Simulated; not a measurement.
# P4W2, r2SCAN: a self-consistent calculation at fixed positions

Program: an electronic-structure code (development build), plane waves with its own PAW datasets. The cell matches entry 1537276 of the Crystallography Open Database, at 1.037 times its volume per atom.

## Input

Lengths are in Å, energies in eV and positions fractional. Keys for the starting density, mixing and convergence are left out.

```yaml
crystal:
  lattice:
    - [0.0, 3.206324, 0.0]
    - [4.301414, -1.603162, 0.0]
    - [-0.595781, 1.603162, -6.585302]
  atoms:
    - { symbol: P, position: [0.138, 0.2519, 0.9759] }
    - { symbol: P, position: [0.862, 0.7481, 0.0241] }
    - { symbol: P, position: [0.5988, 0.8008, 0.6032] }
    - { symbol: P, position: [0.4012, 0.1992, 0.3968] }
    - { symbol: W, position: [0.8418, 0.3901, 0.7065] }
    - { symbol: W, position: [0.1582, 0.6099, 0.2935] }
kpoints:
  mp_grid: { grid: [6, 4, 3], shift: [0.5, 0.0, 0.0] }
magnetization:
  spin_polarized: false
scf:
  occupations: { method: fermi_dirac }
  lower_state_search: "off"
hamiltonian:
  pseudopotentials: { kind: paw }
  xc: r2scan
basis:
  ecutwfc: 500
```

## Result

- Free energy: -23833.5408 eV per cell, -3972.2568 eV per atom (its zero depends on the PAW datasets)
- Energy extrapolated to zero smearing: -23833.5145 eV per cell
- Valence electrons: 48
- k-points at the start of the run: 36
- Spin: not polarised

Electrons near each atom are the smooth valence density's integral over a sphere (radii in Å: P 1.39, W 1.40). The spheres may overlap, only waves up to 11 Å⁻¹ are summed, and the values aren't ionic charges.

| Atom | Electrons |
|---|---|
| P 1 | 4.93 |
| P 2 | 4.93 |
| P 3 | 4.82 |
| P 4 | 4.82 |
| W 5 | 12.68 |
| W 6 | 12.68 |

Long-wave Fourier components of the smooth valence density, as its integral over the cell times exp(-iG·r), in electrons:

| h k l | d, Å | Re | Im |
|---|---|---|---|
| 0 0 1 | 6.585 | -4.97 | 0.00 |
| 0 1 0 | 4.284 | -13.6 | 0.00 |
| 0 1 -1 | 3.749 | -6.53 | 0.00 |
| 0 1 1 | 3.452 | 10.8 | 0.00 |
| 0 0 2 | 3.293 | -8.81 | 0.00 |
| 1 0 0 | 2.948 | 7.34 | 0.00 |
| 1 -1 1 | 2.948 | 7.34 | 0.00 |
| 1 0 1 | 2.908 | -10.1 | 0.00 |
| 1 -1 0 | 2.908 | -10.1 | 0.00 |
| 0 1 -2 | 2.732 | 9.70 | 0.00 |
| 1 0 -1 | 2.516 | 11.1 | 0.00 |
| 1 -1 2 | 2.516 | 11.1 | 0.00 |
| 0 1 2 | 2.504 | 6.61 | 0.00 |
| 1 0 2 | 2.443 | 1.88 | 0.00 |

This state isn't known to be the ground state.
